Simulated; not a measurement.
# CaMgC2O6, a composed functional: a self-consistent calculation at fixed positions

Program: an electronic-structure code (development build), plane waves with its own PAW datasets. The cell matches entry 9001006 of the Crystallography Open Database, at 1.038 times its volume per atom.

## Input

Lengths are in Å, energies in eV and positions fractional. Keys for the starting density, mixing and convergence are left out.

```yaml
crystal:
  lattice:
    - [2.43813108, 1.40765849, 5.44438994]
    - [-2.43813108, 1.40765849, 5.44438994]
    - [0.0, -2.81530685, 5.44438994]
  atoms:
    - { symbol: Ca, position: [0.0, 0.0, 0.0] }
    - { symbol: Mg, position: [0.5, 0.5, 0.5] }
    - { symbol: C, position: [0.24305, 0.24305, 0.24305] }
    - { symbol: C, position: [0.75695, 0.75695, 0.75695] }
    - { symbol: O, position: [0.48986, 0.96166, 0.28096] }
    - { symbol: O, position: [0.28096, 0.48986, 0.96166] }
    - { symbol: O, position: [0.96166, 0.28096, 0.48986] }
    - { symbol: O, position: [0.51014, 0.03834, 0.71904] }
    - { symbol: O, position: [0.71904, 0.51014, 0.03834] }
    - { symbol: O, position: [0.03834, 0.71904, 0.51014] }
kpoints:
  mp_grid: { grid: [5, 5, 5], shift: [0.5, 0.5, 0.5] }
magnetization:
  spin_polarized: false
scf:
  occupations: { method: gaussian, width: 0.014 }
  lower_state_search: "off"
hamiltonian:
  pseudopotentials: { kind: paw }
  xc: { exchange: b88, correlation: lda }
basis:
  ecutwfc: 420
```

## Result

- Free energy: -7760.9538 eV per cell, -776.0954 eV per atom (its zero depends on the PAW datasets)
- Energy extrapolated to zero smearing: -7760.9538 eV per cell
- Valence electrons: 64
- k-points at the start of the run: 23
- Spin: not polarised

Electrons near each atom are the smooth valence density's integral over a sphere (radii in Å: Ca 1.40, Mg 1.40, C 1.06, O 0.95). The spheres may overlap, only waves up to 11 Å⁻¹ are summed, and the values aren't ionic charges.

| Atom | Electrons |
|---|---|
| Ca 1 | 8.42 |
| Mg 2 | 9.34 |
| C 3 | 5.82 |
| C 4 | 5.82 |
| O 5 | 6.00 |
| O 6 | 6.00 |
| O 7 | 6.00 |
| O 8 | 6.00 |
| O 9 | 6.00 |
| O 10 | 6.00 |

Long-wave Fourier components of the smooth valence density, as its integral over the cell times exp(-iG·r), in electrons:

| h k l | d, Å | Re | Im |
|---|---|---|---|
| 1 1 1 | 5.444 | -5.19 | 0.00 |
| 0 0 1 | 4.088 | -3.07 | 0.00 |
| 0 1 0 | 4.088 | -3.07 | 0.00 |
| 1 0 0 | 4.088 | -3.07 | 0.00 |
| 0 1 1 | 3.751 | 1.60 | 0.00 |
| 1 0 1 | 3.751 | 1.60 | 0.00 |
| 1 1 0 | 3.751 | 1.60 | 0.00 |
| 1 1 2 | 2.936 | 23.7 | 0.00 |
| 1 2 1 | 2.936 | 23.7 | 0.00 |
| 2 1 1 | 2.936 | 23.7 | 0.00 |
| 2 2 2 | 2.722 | -16.4 | 0.00 |
| 2 2 1 | 2.584 | 2.18 | 0.00 |
| 1 2 2 | 2.584 | 2.18 | 0.00 |
| 2 1 2 | 2.584 | 2.18 | 0.00 |

This state isn't known to be the ground state.
